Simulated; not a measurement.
# Sb4Th2, a composed functional: a self-consistent calculation at fixed positions

Program: an electronic-structure code (development build), plane waves with its own PAW datasets. The cell matches entry 2310577 of the Crystallography Open Database, at 1.049 times its volume per atom.

## Input

Lengths are in Å, energies in eV and positions fractional. Keys for the starting density, mixing and convergence are left out.

```yaml
crystal:
  lattice:
    - [4.423335, 0.0, 0.0]
    - [0.0, 4.423335, 0.0]
    - [0.0, 0.0, 9.3202]
  atoms:
    - { symbol: Sb, position: [0.0, 0.0, 0.0] }
    - { symbol: Sb, position: [0.5, 0.5, 0.0] }
    - { symbol: Th, position: [0.0, 0.5, 0.275] }
    - { symbol: Th, position: [0.5, 0.0, 0.725] }
    - { symbol: Sb, position: [0.0, 0.5, 0.637] }
    - { symbol: Sb, position: [0.5, 0.0, 0.363] }
kpoints:
  mp_grid: { grid: [3, 3, 1], shift: [0, 0, 0] }
magnetization:
  spin_polarized: false
scf:
  occupations: { method: fermi_dirac }
hamiltonian:
  pseudopotentials: { kind: paw }
  xc:
    exchange: hjs_pbesol
    correlation: pbesol
    exx: { coeff: 0.316, omega: 0.214 }
basis:
  ecutwfc: 420
```

## Result

The hybrid ran on the mesh above. Its free energy and density were then corrected to a 4×4×2 mesh, by adding the change that a PBEsol run showed between the two meshes.

- Free energy: -51996.1327 eV per cell, -8666.0221 eV per atom (its zero depends on the PAW datasets)
- Valence electrons: 84
- k-points at the start of the run: 3
- Spin: not polarised

Electrons near each atom are the smooth valence density's integral over a sphere (radii in Å: Sb 1.40, Th 1.40). The spheres may overlap, only waves up to 11 Å⁻¹ are summed, and the values aren't ionic charges.

| Atom | Electrons |
|---|---|
| Sb 1 | 13.11 |
| Sb 2 | 13.11 |
| Th 3 | 8.40 |
| Th 4 | 8.40 |
| Sb 5 | 13.22 |
| Sb 6 | 13.22 |

Long-wave Fourier components of the smooth valence density, as its integral over the cell times exp(-iG·r), in electrons:

| h k l | d, Å | Re | Im |
|---|---|---|---|
| 0 0 1 | 9.320 | 6.41 | 0.00 |
| 0 0 2 | 4.660 | 6.33 | 0.00 |
| 0 1 1 | 3.996 | 0.00 | -4.87 |
| 0 1 -1 | 3.996 | 0.00 | 4.87 |
| 1 0 1 | 3.996 | 0.00 | 4.87 |
| 1 0 -1 | 3.996 | 0.00 | -4.87 |
| 0 1 2 | 3.208 | 0.00 | 16.1 |
| 0 1 -2 | 3.208 | 0.00 | -16.1 |
| 1 0 2 | 3.208 | 0.00 | -16.1 |
| 1 0 -2 | 3.208 | 0.00 | 16.1 |
| 1 1 0 | 3.128 | -7.96 | 0.00 |
| 1 -1 0 | 3.128 | -7.96 | 0.00 |
| 0 0 3 | 3.107 | 37.2 | 0.00 |
| 1 1 1 | 2.965 | 30.1 | 0.00 |

This state isn't known to be the ground state.
